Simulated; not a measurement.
# Ag2GdIn, r2SCAN: a self-consistent calculation at fixed positions

Program: an electronic-structure code (development build), plane waves with its own PAW datasets. The cell matches entry 1509805 of the Crystallography Open Database, at 0.999 times its volume per atom.

## Input

Lengths are in Å, energies in eV and positions fractional. Keys for the starting density, mixing and convergence are left out.

```yaml
crystal:
  lattice:
    - [0.0, 3.481735, 3.481735]
    - [3.481735, 0.0, 3.481735]
    - [3.481735, 3.481735, 0.0]
  atoms:
    - { symbol: Ag, position: [0.25, 0.25, 0.25] }
    - { symbol: Ag, position: [0.75, 0.75, 0.75] }
    - { symbol: Gd, position: [0.0, 0.0, 0.0] }
    - { symbol: In, position: [0.5, 0.5, 0.5] }
kpoints:
  mp_grid: { grid: [5, 5, 5], shift: [0.0, 0.0, 0.0] }
magnetization:
  spin_polarized: false
scf:
  occupations: { method: methfessel_paxton, width: 0.0236 }
hamiltonian:
  pseudopotentials: { kind: paw }
  xc: r2scan
basis:
  ecutwfc: 500
```

## Result

- Free energy: -30159.3642 eV per cell, -7539.8411 eV per atom (its zero depends on the PAW datasets)
- Energy extrapolated to zero smearing: -30159.3639 eV per cell
- Valence electrons: 69
- k-points at the start of the run: 63 (the crystal's symmetry wasn't imposed)
- Spin: not polarised

Electrons near each atom are the smooth valence density's integral over a sphere (radii in Å: Ag 1.40, Gd 1.40, In 1.40). The spheres may overlap, only waves up to 11 Å⁻¹ are summed, and the values aren't ionic charges.

| Atom | Electrons |
|---|---|
| Ag 1 | 18.15 |
| Ag 2 | 18.15 |
| Gd 3 | 15.89 |
| In 4 | 11.50 |

Long-wave Fourier components of the smooth valence density, as its integral over the cell times exp(-iG·r), in electrons:

| h k l | d, Å | Re | Im |
|---|---|---|---|
| 0 1 0 | 4.020 | 3.53 | 0.00 |
| 1 0 0 | 4.020 | 3.53 | 0.00 |
| 0 0 1 | 4.020 | 3.53 | 0.00 |
| 1 1 1 | 4.020 | 3.53 | 0.00 |
| 0 1 1 | 3.482 | -7.52 | 0.00 |
| 1 0 1 | 3.482 | -7.52 | 0.00 |
| 1 1 0 | 3.482 | -7.52 | 0.00 |
| 0 1 -1 | 2.462 | 36.2 | 0.00 |
| 1 0 -1 | 2.462 | 36.2 | 0.00 |
| 1 -1 0 | 2.462 | 36.2 | 0.00 |
| 1 1 2 | 2.462 | 36.2 | 0.00 |
| 1 2 1 | 2.462 | 36.2 | 0.00 |
| 2 1 1 | 2.462 | 36.2 | 0.00 |
| 0 2 1 | 2.100 | 2.11 | 0.00 |

This state isn't known to be the ground state.
